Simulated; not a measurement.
# P2Cs2Fe2, r2SCAN +U: a self-consistent calculation at fixed positions

Program: an electronic-structure code (development build), plane waves with its own PAW datasets. The cell is a known structure type with other elements put in, then strained and with its atoms displaced. It was generated, and needn't be a real material.

## Input

Lengths are in Å, energies in eV and positions fractional. Keys for the starting density, mixing and convergence are left out.

```yaml
crystal:
  lattice:
    - [4.267429, -0.072719, -0.086331]
    - [-0.072719, 4.230206, -0.04336]
    - [-0.176231, -0.088513, 8.550159]
  atoms:
    - { symbol: P, position: [0.032531, 0.523549, 0.181708] }
    - { symbol: P, position: [0.507589, 0.034514, 0.854776] }
    - { symbol: Cs, position: [0.936882, 0.485085, 0.686125] }
    - { symbol: Cs, position: [0.52647, 0.968732, 0.351232] }
    - { symbol: Fe, position: [0.044684, 0.009511, 0.973244] }
    - { symbol: Fe, position: [0.494051, 0.494431, 0.012753] }
kpoints:
  mp_grid: { grid: [4, 4, 2], shift: [0.5, 0.5, 0.0] }
magnetization:
  spin_polarized: false
scf:
  occupations: { method: fermi_dirac }
  lower_state_search: "off"
hamiltonian:
  pseudopotentials: { kind: paw }
  xc: r2scan
  hubbard:
    projectors: all-electron-ortho-atomic
    sites: [{ species: Fe, l: d, u: 6.42, j: 0.61 }]
basis:
  ecutwfc: 500
```

## Result

- Free energy: -21852.7201 eV per cell, -3642.1200 eV per atom (its zero depends on the PAW datasets)
- Energy extrapolated to zero smearing: -21852.7196 eV per cell
- Valence electrons: 60
- k-points at the start of the run: 16
- Spin: not polarised

Electrons near each atom are the smooth valence density's integral over a sphere (radii in Å: P 1.39, Cs 1.40, Fe 1.40). The spheres may overlap, only waves up to 11 Å⁻¹ are summed, and the values aren't ionic charges.

| Atom | Electrons |
|---|---|
| P 1 | 4.48 |
| P 2 | 4.79 |
| Cs 3 | 6.75 |
| Cs 4 | 6.73 |
| Fe 5 | 15.36 |
| Fe 6 | 15.30 |

Eigenvalues of the Hubbard occupation matrices (for one spin):

- Fe 5 3d: 0.17 0.17 0.97 0.98 0.99
- Fe 6 3d: 0.12 0.18 0.98 0.98 0.99

Long-wave Fourier components of the smooth valence density, as its integral over the cell times exp(-iG·r), in electrons:

| h k l | d, Å | Re | Im |
|---|---|---|---|
| 0 0 1 | 8.543 | 27.3 | 1.62 |
| 0 0 2 | 4.272 | 17.6 | 4.13 |
| 1 0 0 | 4.263 | -0.86 | -1.94 |
| 0 1 0 | 4.228 | -0.07 | -0.99 |
| 1 0 -1 | 3.879 | 0.89 | -10.9 |
| 0 1 -1 | 3.822 | -2.44 | -2.18 |
| 0 1 1 | 3.757 | 1.49 | -1.27 |
| 1 0 1 | 3.753 | -1.16 | 0.21 |
| 1 0 -2 | 3.082 | -3.75 | -1.32 |
| 1 -1 0 | 3.055 | 13.0 | -2.57 |
| 0 1 -2 | 3.038 | 1.52 | -14.9 |
| 0 1 2 | 2.973 | 1.33 | 12.3 |
| 1 0 2 | 2.957 | -1.61 | -6.35 |
| 1 1 0 | 2.951 | 13.0 | -3.06 |

A later search on this cell and these settings reached a state 3.0 meV per atom lower, so the state above isn't the ground state.
